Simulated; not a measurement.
# V4P4, a composed functional: a self-consistent calculation at fixed positions

Program: an electronic-structure code (development build), plane waves with its own PAW datasets. The cell is strained, with displaced atoms. It was generated, and needn't be a real material. It carries a charge of -1 e.

## Input

Lengths are in Å, energies in eV and positions fractional. Keys for the starting density, mixing and convergence are left out.

```yaml
crystal:
  lattice:
    - [4.715467, 2.685244, -0.155583]
    - [-1.642752, 2.808098, 0.00211]
    - [1.382136, 2.662397, 6.251211]
  atoms:
    - { symbol: V, position: [0.987589, 0.061434, 0.994357] }
    - { symbol: V, position: [0.477825, 0.452892, 0.992813] }
    - { symbol: V, position: [0.27208, 0.26366, 0.503339] }
    - { symbol: V, position: [0.714262, 0.719428, 0.540551] }
    - { symbol: P, position: [0.037146, 0.411381, 0.217281] }
    - { symbol: P, position: [0.553785, 0.880239, 0.218332] }
    - { symbol: P, position: [0.512361, 0.177855, 0.70953] }
    - { symbol: P, position: [0.939224, 0.639102, 0.757996] }
kpoints:
  mp_grid: { grid: [4, 6, 3], shift: [0.0, 0.0, 0.5] }
magnetization:
  spin_polarized: false
scf:
  occupations: { method: fermi_dirac, width: 0.105 }
  lower_state_search: "off"
hamiltonian:
  pseudopotentials: { kind: paw }
  xc: { exchange: { rpw86: 0.39, b88: 0.61 }, correlation: pbe }
total_charge: -1
basis:
  ecutwfc: 420
```

## Result

- Free energy: -14738.4104 eV per cell, -1842.3013 eV per atom (its zero depends on the PAW datasets)
- Energy extrapolated to zero smearing: -14738.3100 eV per cell
- Valence electrons: 73
- k-points at the start of the run: 38
- Spin: not polarised

Electrons near each atom are the smooth valence density's integral over a sphere (radii in Å: V 1.40, P 1.39). The spheres may overlap, only waves up to 11 Å⁻¹ are summed, and the values aren't ionic charges.

| Atom | Electrons |
|---|---|
| V 1 | 12.87 |
| V 2 | 12.77 |
| V 3 | 12.44 |
| V 4 | 13.19 |
| P 5 | 4.96 |
| P 6 | 5.01 |
| P 7 | 5.81 |
| P 8 | 5.15 |

Long-wave Fourier components of the smooth valence density, as the integral over the cell of the density times exp(-iG·r), in electrons:

| h k l | d, Å | Re | Im |
|---|---|---|---|
| 0 0 1 | 6.320 | 1.17 | 4.16 |
| 1 0 0 | 5.086 | -4.08 | 1.13 |
| 1 0 1 | 4.882 | 1.40 | -1.11 |
| 1 0 -1 | 3.421 | 7.04 | 0.69 |
| 1 0 2 | 3.239 | 0.98 | -0.76 |
| 0 0 2 | 3.160 | 26.1 | -5.89 |
| 0 1 1 | 3.151 | 0.55 | -5.71 |
| 0 1 0 | 3.150 | -3.37 | -5.97 |
| 1 -1 0 | 2.804 | 27.9 | 1.77 |
| 1 1 1 | 2.775 | 26.4 | 1.22 |
| 2 0 1 | 2.710 | 27.9 | 3.05 |
| 1 -1 -1 | 2.592 | -4.88 | -0.05 |
| 0 1 2 | 2.576 | 1.44 | -5.86 |
| 0 1 -1 | 2.574 | 2.80 | -3.70 |

This state isn't known to be the ground state.
